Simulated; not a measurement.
# Ca2Al2F8O4, a composed functional: a self-consistent calculation at fixed positions

Program: an electronic-structure code (development build), plane waves with its own PAW datasets. The cell is strained, with displaced atoms. It was generated, and needn't be a real material.

## Input

Lengths are in Å, energies in eV and positions fractional. Keys for the starting density, mixing and convergence are left out.

```yaml
crystal:
  lattice:
    - [4.929577, -0.007576, -0.027726]
    - [-2.341849, 6.385685, 0.016074]
    - [-0.625324, -1.641079, 6.762444]
  atoms:
    - { symbol: Ca, position: [0.35677, 0.396457, 0.225545] }
    - { symbol: Ca, position: [0.64678, 0.608969, 0.753568] }
    - { symbol: Al, position: [0.004751, 0.826186, 0.358172] }
    - { symbol: Al, position: [0.995545, 0.20241, 0.677435] }
    - { symbol: F, position: [0.221153, 0.709135, 0.277515] }
    - { symbol: F, position: [0.752199, 0.308682, 0.702785] }
    - { symbol: F, position: [0.231019, 0.033016, 0.214475] }
    - { symbol: F, position: [0.77925, 0.989987, 0.818101] }
    - { symbol: F, position: [0.737121, 0.65672, 0.113329] }
    - { symbol: F, position: [0.254017, 0.326267, 0.883127] }
    - { symbol: F, position: [0.209143, 0.349552, 0.534345] }
    - { symbol: F, position: [0.746297, 0.628502, 0.459623] }
    - { symbol: O, position: [0.802, 0.251578, 0.143027] }
    - { symbol: O, position: [0.211243, 0.752889, 0.855215] }
    - { symbol: O, position: [0.217648, 0.002676, 0.575307] }
    - { symbol: O, position: [0.75735, 0.996876, 0.385931] }
kpoints:
  mp_grid: { grid: [4, 3, 3], shift: [0.5, 0.0, 0.5] }
magnetization:
  spin_polarized: false
scf:
  occupations: { method: fermi_dirac, width: 0.0166 }
  lower_state_search: "off"
hamiltonian:
  pseudopotentials: { kind: paw }
  xc: { exchange: r2scan, correlation: pbesol }
basis:
  ecutwfc: 500
```

## Result

- Free energy: -13507.1607 eV per cell, -844.1975 eV per atom (its zero depends on the PAW datasets)
- Energy extrapolated to zero smearing: -13507.1499 eV per cell
- Valence electrons: 106
- k-points at the start of the run: 18
- Spin: not polarised

Electrons near each atom are the smooth valence density's integral over a sphere (radii in Å: Ca 1.40, Al 1.40, F 0.96, O 0.95). The spheres may overlap, only waves up to 11 Å⁻¹ are summed, and the values aren't ionic charges.

| Atom | Electrons |
|---|---|
| Ca 1 | 8.41 |
| Ca 2 | 8.42 |
| Al 3 | 4.91 |
| Al 4 | 5.06 |
| F 5 | 6.84 |
| F 6 | 6.87 |
| F 7 | 6.68 |
| F 8 | 6.69 |
| F 9 | 6.77 |
| F 10 | 6.85 |
| F 11 | 6.84 |
| F 12 | 6.84 |
| O 13 | 5.15 |
| O 14 | 5.17 |
| O 15 | 5.51 |
| O 16 | 5.35 |

Long-wave Fourier components of the smooth valence density, as its integral over the cell times exp(-iG·r), in electrons:

| h k l | d, Å | Re | Im |
|---|---|---|---|
| 0 0 1 | 6.760 | -4.69 | -1.56 |
| 0 1 0 | 6.202 | -6.35 | -1.54 |
| 0 1 -1 | 5.224 | -6.99 | 1.44 |
| 1 -1 0 | 4.571 | 17.8 | -0.82 |
| 1 0 0 | 4.556 | 1.68 | 0.24 |
| 1 0 -1 | 4.123 | 7.52 | 0.19 |
| 0 1 1 | 4.113 | 2.68 | -0.86 |
| 1 -1 1 | 3.787 | -7.11 | 2.03 |
| 1 -1 -1 | 3.786 | 2.37 | 1.96 |
| 1 0 1 | 3.507 | -11.8 | 0.34 |
| 0 0 2 | 3.380 | -18.8 | 0.35 |
| 0 1 -2 | 3.314 | 10.6 | -5.51 |
| 1 -2 0 | 3.170 | -23.2 | 2.02 |
| 1 1 -1 | 3.164 | 0.30 | 2.95 |

This state isn't known to be the ground state.
